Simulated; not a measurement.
# SbNi2Li3O6, a composed functional: a self-consistent calculation at fixed positions

Program: an electronic-structure code (development build), plane waves with its own PAW datasets. The cell is a slab in vacuum. It was generated, and needn't be a real material.

## Input

Lengths are in Å, energies in eV and positions fractional. Keys for the starting density, mixing and convergence are left out.

```yaml
crystal:
  lattice:
    - [5.034242, 0.0, 0.0]
    - [0.869089, 5.106961, 0.0]
    - [0.0, 0.0, 20.96874491]
  atoms:
    - { symbol: Sb, position: [0.286826, 0.189289, 0.54169858], spin: 0.0 }
    - { symbol: Ni, position: [0.354748, 0.018074, 0.40536523], spin: 2.0 }
    - { symbol: Ni, position: [0.832147, 0.076053, 0.47598637], spin: -2.0 }
    - { symbol: Li, position: [0.054063, 0.710351, 0.57204232], spin: 0.0 }
    - { symbol: Li, position: [0.574137, 0.62963, 0.51256964], spin: 0.0 }
    - { symbol: Li, position: [0.116398, 0.57106, 0.44216375], spin: 0.0 }
    - { symbol: O, position: [0.21145, 0.910552, 0.49584943], spin: 0.0 }
    - { symbol: O, position: [0.442726, 0.468129, 0.59463478], spin: 0.0 }
    - { symbol: O, position: [0.734427, 0.789779, 0.42508265], spin: 0.0 }
    - { symbol: O, position: [0.974296, 0.383908, 0.52179147], spin: 0.0 }
    - { symbol: O, position: [0.425093, 0.289871, 0.45952546], spin: 0.0 }
    - { symbol: O, position: [0.682753, 0.947465, 0.55544643], spin: 0.0 }
kpoints:
  mp_grid: { grid: [4, 4, 1], shift: [0.0, 0.5, 0.0] }
magnetization:
  spin_polarized: true
scf:
  occupations: { method: fermi_dirac }
hamiltonian:
  pseudopotentials: { kind: paw }
  xc: { exchange: { rpw86: 0.67, slater: 0.33 }, correlation: lyp }
efield:
  axis: 3
  dipole_correction: true
basis:
  ecutwfc: 420
```

## Result

- Free energy: -22098.4676 eV per cell, -1841.5390 eV per atom (its zero depends on the PAW datasets)
- Energy extrapolated to zero smearing: -22098.3902 eV per cell
- Valence electrons: 96
- k-points at the start of the run: 8
- Spin: collinear
- Total spin moment of the cell: about -0.1 μB

Electrons near each atom are the smooth valence density's integral over a sphere (radii in Å: Sb 1.40, Ni 1.38, Li 1.40, O 0.95). The spheres may overlap, only waves up to 11 Å⁻¹ are summed, and the values aren't ionic charges. The spin moments are the program's own, from other spheres that don't overlap.

| Atom | Electrons | Spin moment, μB |
|---|---|---|
| Sb 1 | 14.28 | 0.00 |
| Ni 2 | 17.40 | 1.11 |
| Ni 3 | 17.79 | -1.08 |
| Li 4 | 3.00 | 0.00 |
| Li 5 | 3.24 | 0.00 |
| Li 6 | 3.10 | 0.00 |
| O 7 | 5.82 | -0.01 |
| O 8 | 5.48 | 0.02 |
| O 9 | 5.50 | 0.02 |
| O 10 | 5.82 | -0.03 |
| O 11 | 5.74 | 0.03 |
| O 12 | 5.56 | -0.19 |

Long-wave Fourier components of the smooth valence density, as the integral over the cell of the density times exp(-iG·r), in electrons:

| h k l | d, Å | Re | Im |
|---|---|---|---|
| 0 0 1 | 20.969 | -88.6 | -6.49 |
| 0 0 2 | 10.484 | 68.8 | 10.6 |
| 0 0 3 | 6.990 | -42.8 | -10.9 |
| 0 0 4 | 5.242 | 18.0 | 7.64 |
| 0 1 0 | 5.107 | 30.3 | -15.1 |
| 1 0 0 | 4.963 | -9.04 | -9.46 |
| 0 1 1 | 4.962 | -26.2 | 3.08 |
| 0 1 -1 | 4.962 | -29.6 | 26.6 |
| 1 0 1 | 4.830 | 5.11 | 9.49 |
| 1 0 -1 | 4.830 | 7.70 | 5.23 |
| 0 1 2 | 4.591 | 18.5 | 5.29 |
| 0 1 -2 | 4.591 | 24.3 | -33.2 |
| 1 0 2 | 4.486 | 1.66 | -5.32 |
| 1 0 -2 | 4.486 | -0.79 | 1.42 |

This state isn't known to be the ground state.
